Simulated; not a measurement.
# Cu4La4Mg2, PBE: a self-consistent calculation at fixed positions

Program: an electronic-structure code (development build), plane waves with its own PAW datasets. The cell is strained, with displaced atoms. It was generated, and needn't be a real material.

## Input

Lengths are in Å, energies in eV and positions fractional. Keys for the starting density, mixing and convergence are left out.

```yaml
crystal:
  lattice:
    - [8.019814, 0.027304, 0.008124]
    - [0.027304, 8.133375, -0.049362]
    - [0.004065, -0.024697, 3.969216]
  atoms:
    - { symbol: Cu, position: [0.390352, 0.900191, 0.005595] }
    - { symbol: Cu, position: [0.120861, 0.372815, 0.997818] }
    - { symbol: Cu, position: [0.599818, 0.112005, 0.968958] }
    - { symbol: Cu, position: [0.892722, 0.588676, 0.946457] }
    - { symbol: La, position: [0.16476, 0.646155, 0.46242] }
    - { symbol: La, position: [0.306167, 0.198706, 0.489362] }
    - { symbol: La, position: [0.852984, 0.325895, 0.528452] }
    - { symbol: La, position: [0.668853, 0.815894, 0.505142] }
    - { symbol: Mg, position: [0.000773, 0.01226, 0.988431] }
    - { symbol: Mg, position: [0.487787, 0.492018, 0.032201] }
kpoints:
  mp_grid: { grid: [3, 3, 5], shift: [0.5, 0.5, 0.5] }
magnetization:
  spin_polarized: false
scf:
  occupations: { method: fermi_dirac }
  lower_state_search: "off"
hamiltonian:
  pseudopotentials: { kind: paw }
  xc: pbe
basis:
  ecutwfc: 420
```

## Result

- Free energy: -55349.8907 eV per cell, -5534.9891 eV per atom (its zero depends on the PAW datasets)
- Energy extrapolated to zero smearing: -55349.7311 eV per cell
- Valence electrons: 140
- k-points at the start of the run: 23
- Spin: not polarised

Electrons near each atom are the smooth valence density's integral over a sphere (radii in Å: Cu 1.40, La 1.40, Mg 1.40). The spheres may overlap, only waves up to 11 Å⁻¹ are summed, and the values aren't ionic charges.

| Atom | Electrons |
|---|---|
| Cu 1 | 18.39 |
| Cu 2 | 18.68 |
| Cu 3 | 18.38 |
| Cu 4 | 18.53 |
| La 5 | 8.22 |
| La 6 | 8.25 |
| La 7 | 8.28 |
| La 8 | 8.19 |
| Mg 9 | 8.83 |
| Mg 10 | 8.85 |

Long-wave Fourier components of the smooth valence density, as its integral over the cell times exp(-iG·r), in electrons:

| h k l | d, Å | Re | Im |
|---|---|---|---|
| 0 1 0 | 8.133 | -2.82 | -6.94 |
| 1 0 0 | 8.020 | 1.28 | -4.04 |
| 1 1 0 | 5.730 | -35.5 | -2.61 |
| 1 -1 0 | 5.691 | -28.1 | 3.13 |
| 0 2 0 | 4.066 | 16.5 | 0.55 |
| 2 0 0 | 4.010 | 16.4 | 0.61 |
| 0 0 1 | 3.969 | 56.0 | 6.61 |
| 1 2 0 | 3.637 | 24.0 | 0.67 |
| 1 -2 0 | 3.617 | -24.3 | 3.36 |
| 2 1 0 | 3.606 | -20.0 | -2.99 |
| 2 -1 0 | 3.587 | 25.2 | -1.92 |
| 0 1 -1 | 3.584 | 1.78 | -4.11 |
| 1 0 1 | 3.560 | -10.4 | 1.74 |
| 1 0 -1 | 3.554 | 4.77 | -6.73 |

This state isn't known to be the ground state.
